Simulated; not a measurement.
# Ba3Ge4Si4, a composed functional: a self-consistent calculation at fixed positions

Program: an electronic-structure code (development build), plane waves with its own PAW datasets. The cell is a known structure type with other elements put in, at an estimated volume. It was generated, and needn't be a real material.

## Input

Lengths are in Å, energies in eV and positions fractional. Keys for the starting density, mixing and convergence are left out.

```yaml
crystal:
  lattice:
    - [0.0, 7.214706, 0.0]
    - [4.730417, 0.0, 0.0]
    - [2.365209, 3.607353, -7.866428]
  atoms:
    - { symbol: Ba, position: [0.0, 0.0, 0.0] }
    - { symbol: Ba, position: [0.6315, 0.1315, 0.737] }
    - { symbol: Ba, position: [0.3685, 0.8685, 0.263] }
    - { symbol: Ge, position: [0.67334, 0.5, 0.0] }
    - { symbol: Ge, position: [0.32666, 0.5, 0.0] }
    - { symbol: Ge, position: [0.21219, 0.21219, 0.57562] }
    - { symbol: Ge, position: [0.78781, 0.78781, 0.42438] }
    - { symbol: Si, position: [0.6221, 0.3211, 0.3578] }
    - { symbol: Si, position: [0.0201, 0.3211, 0.3578] }
    - { symbol: Si, position: [0.3779, 0.6789, 0.6422] }
    - { symbol: Si, position: [0.9799, 0.6789, 0.6422] }
kpoints:
  mp_grid: { grid: [3, 4, 3], shift: [0.0, 0.0, 0.0] }
magnetization:
  spin_polarized: false
scf:
  occupations: { method: fermi_dirac }
  lower_state_search: "off"
hamiltonian:
  pseudopotentials: { kind: paw }
  xc: { exchange: r2scan, correlation: pbesol }
basis:
  ecutwfc: 500
```

## Result

- Free energy: -37721.9207 eV per cell, -3429.2655 eV per atom (its zero depends on the PAW datasets)
- Energy extrapolated to zero smearing: -37721.8262 eV per cell
- Valence electrons: 102
- k-points at the start of the run: 14
- Spin: not polarised

Electrons near each atom are the smooth valence density's integral over a sphere (radii in Å: Ba 1.40, Ge 1.40, Si 1.40). The spheres may overlap, only waves up to 11 Å⁻¹ are summed, and the values aren't ionic charges.

| Atom | Electrons |
|---|---|
| Ba 1 | 7.36 |
| Ba 2 | 7.43 |
| Ba 3 | 7.43 |
| Ge 4 | 12.93 |
| Ge 5 | 12.93 |
| Ge 6 | 12.83 |
| Ge 7 | 12.83 |
| Si 8 | 3.03 |
| Si 9 | 3.03 |
| Si 10 | 3.03 |
| Si 11 | 3.03 |

Long-wave Fourier components of the smooth valence density, as its integral over the cell times exp(-iG·r), in electrons:

| h k l | d, Å | Re | Im |
|---|---|---|---|
| 0 0 1 | 7.866 | 1.57 | 0.00 |
| 1 0 0 | 6.558 | -6.96 | 0.00 |
| 1 0 1 | 6.558 | -6.96 | 0.00 |
| 0 1 0 | 4.530 | -7.88 | 0.00 |
| 0 1 1 | 4.530 | -7.88 | 0.00 |
| 1 0 2 | 4.242 | -13.8 | 0.00 |
| 1 0 -1 | 4.242 | -13.8 | 0.00 |
| 1 1 1 | 3.956 | 24.9 | 0.00 |
| 1 -1 0 | 3.956 | 24.9 | 0.00 |
| 0 0 2 | 3.933 | 28.5 | 0.00 |
| 2 0 1 | 3.607 | 17.3 | 0.00 |
| 1 1 0 | 3.534 | -2.61 | 0.00 |
| 1 1 2 | 3.534 | -2.60 | 0.00 |
| 1 -1 -1 | 3.534 | -2.60 | 0.00 |

This state isn't known to be the ground state.
